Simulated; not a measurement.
# Gd2Se2, a composed functional: a self-consistent calculation at fixed positions

Program: an electronic-structure code (development build), plane waves with its own PAW datasets. The cell is strained, with displaced atoms. It was generated, and needn't be a real material.

## Input

Lengths are in Å, energies in eV and positions fractional. Keys for the starting density, mixing and convergence are left out.

```yaml
crystal:
  lattice:
    - [-5.84042, 2.91706, 2.948815]
    - [2.874883, -0.01747, 2.875632]
    - [2.88545, 2.875576, -0.028036]
  atoms:
    - { symbol: Gd, position: [0.988807, 0.053863, 0.994507] }
    - { symbol: Gd, position: [0.522865, 0.520708, 0.466479] }
    - { symbol: Se, position: [0.251999, 0.791977, 0.651083] }
    - { symbol: Se, position: [0.762478, 0.231027, 0.230028] }
kpoints:
  mp_grid: { grid: [3, 5, 5], shift: [0.0, 0.5, 0.5] }
magnetization:
  spin_polarized: false
scf:
  occupations: { method: cold, width: 0.1061 }
  lower_state_search: "off"
hamiltonian:
  pseudopotentials: { kind: paw }
  xc: { exchange: { rpbe: 0.45, pbe: 0.55 }, correlation: vwn5 }
basis:
  ecutwfc: 420
```

## Result

- Free energy: -29837.4633 eV per cell, -7459.3658 eV per atom (its zero depends on the PAW datasets)
- Energy extrapolated to zero smearing: -29837.5094 eV per cell
- Valence electrons: 68
- k-points at the start of the run: 38
- Spin: not polarised

Electrons near each atom are the smooth valence density's integral over a sphere (radii in Å: Gd 1.40, Se 1.40). The spheres may overlap, only waves up to 11 Å⁻¹ are summed, and the values aren't ionic charges.

| Atom | Electrons |
|---|---|
| Gd 1 | 16.07 |
| Gd 2 | 15.95 |
| Se 3 | 15.27 |
| Se 4 | 15.42 |

Long-wave Fourier components of the smooth valence density, as its integral over the cell times exp(-iG·r), in electrons:

| h k l | d, Å | Re | Im |
|---|---|---|---|
| 1 0 0 | 6.748 | 1.10 | 3.32 |
| 0 0 1 | 3.486 | -5.25 | -4.24 |
| 0 1 0 | 3.486 | 4.02 | -2.73 |
| 1 -1 -1 | 3.470 | 0.01 | 6.83 |
| 2 0 0 | 3.374 | -0.82 | 0.48 |
| 1 0 -1 | 3.355 | 1.44 | 5.78 |
| 1 -1 0 | 3.339 | -0.74 | 3.83 |
| 0 1 1 | 3.312 | 0.13 | -9.48 |
| 1 1 0 | 2.901 | 41.0 | -8.02 |
| 2 -1 -1 | 2.900 | 38.8 | -7.51 |
| 1 0 1 | 2.890 | 40.0 | 8.42 |
| 2 0 -1 | 2.680 | 4.40 | 3.98 |
| 2 -1 0 | 2.663 | -6.14 | 6.00 |
| 1 1 1 | 2.643 | -1.95 | -2.08 |

A later search on this cell and these settings reached a state 15 meV per atom lower, so the state above isn't the ground state.
